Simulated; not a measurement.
# TaSe2Pb, r2SCAN: a self-consistent calculation at fixed positions

Program: an electronic-structure code (development build), plane waves with its own PAW datasets. The cell is strained, with displaced atoms. It was generated, and needn't be a real material.

## Input

Lengths are in Å, energies in eV and positions fractional. Keys for the starting density, mixing and convergence are left out.

```yaml
crystal:
  lattice:
    - [3.303114, 0.119682, -0.145637]
    - [-1.547909, 2.964287, 0.011456]
    - [-0.395845, -0.192585, 9.894599]
  atoms:
    - { symbol: Ta, position: [0.368867, 0.669393, 0.515016] }
    - { symbol: Se, position: [0.980084, 0.016999, 0.301538] }
    - { symbol: Se, position: [0.016113, 0.999696, 0.683167] }
    - { symbol: Pb, position: [0.984685, 0.991657, 0.999562] }
kpoints:
  mp_grid: { grid: [6, 6, 2], shift: [0.0, 0.0, 0.0] }
magnetization:
  spin_polarized: false
scf:
  occupations: { method: fermi_dirac }
  lower_state_search: "off"
hamiltonian:
  pseudopotentials: { kind: paw }
  xc: r2scan
basis:
  ecutwfc: 500
```

## Result

- Free energy: -32823.3346 eV per cell, -8205.8336 eV per atom (its zero depends on the PAW datasets)
- Energy extrapolated to zero smearing: -32823.3036 eV per cell
- Valence electrons: 59
- k-points at the start of the run: 40
- Spin: not polarised

Electrons near each atom are the smooth valence density's integral over a sphere (radii in Å: Ta 1.40, Se 1.40, Pb 1.40). The spheres may overlap, only waves up to 11 Å⁻¹ are summed, and the values aren't ionic charges.

| Atom | Electrons |
|---|---|
| Ta 1 | 11.05 |
| Se 2 | 14.98 |
| Se 3 | 15.29 |
| Pb 4 | 11.94 |

Long-wave Fourier components of the smooth valence density, as the integral over the cell of the density times exp(-iG·r), in electrons:

| h k l | d, Å | Re | Im |
|---|---|---|---|
| 0 0 1 | 9.863 | -10.1 | 0.61 |
| 0 0 2 | 4.931 | 0.28 | -3.69 |
| 0 0 3 | 3.288 | 21.9 | 5.14 |
| 0 1 0 | 3.017 | 26.1 | 4.98 |
| 1 0 0 | 2.974 | 24.4 | -3.75 |
| 1 0 -1 | 2.922 | 1.03 | 5.99 |
| 0 1 -1 | 2.914 | 4.14 | -4.19 |
| 0 1 1 | 2.857 | 0.76 | -5.13 |
| 1 -1 0 | 2.809 | 25.5 | 7.27 |
| 1 0 1 | 2.778 | 5.95 | 4.26 |
| 1 -1 -1 | 2.740 | -1.44 | -5.19 |
| 1 -1 1 | 2.664 | 3.66 | -5.51 |
| 1 0 -2 | 2.656 | -9.54 | -2.99 |
| 0 1 -2 | 2.615 | -12.3 | 6.72 |

This state isn't known to be the ground state.
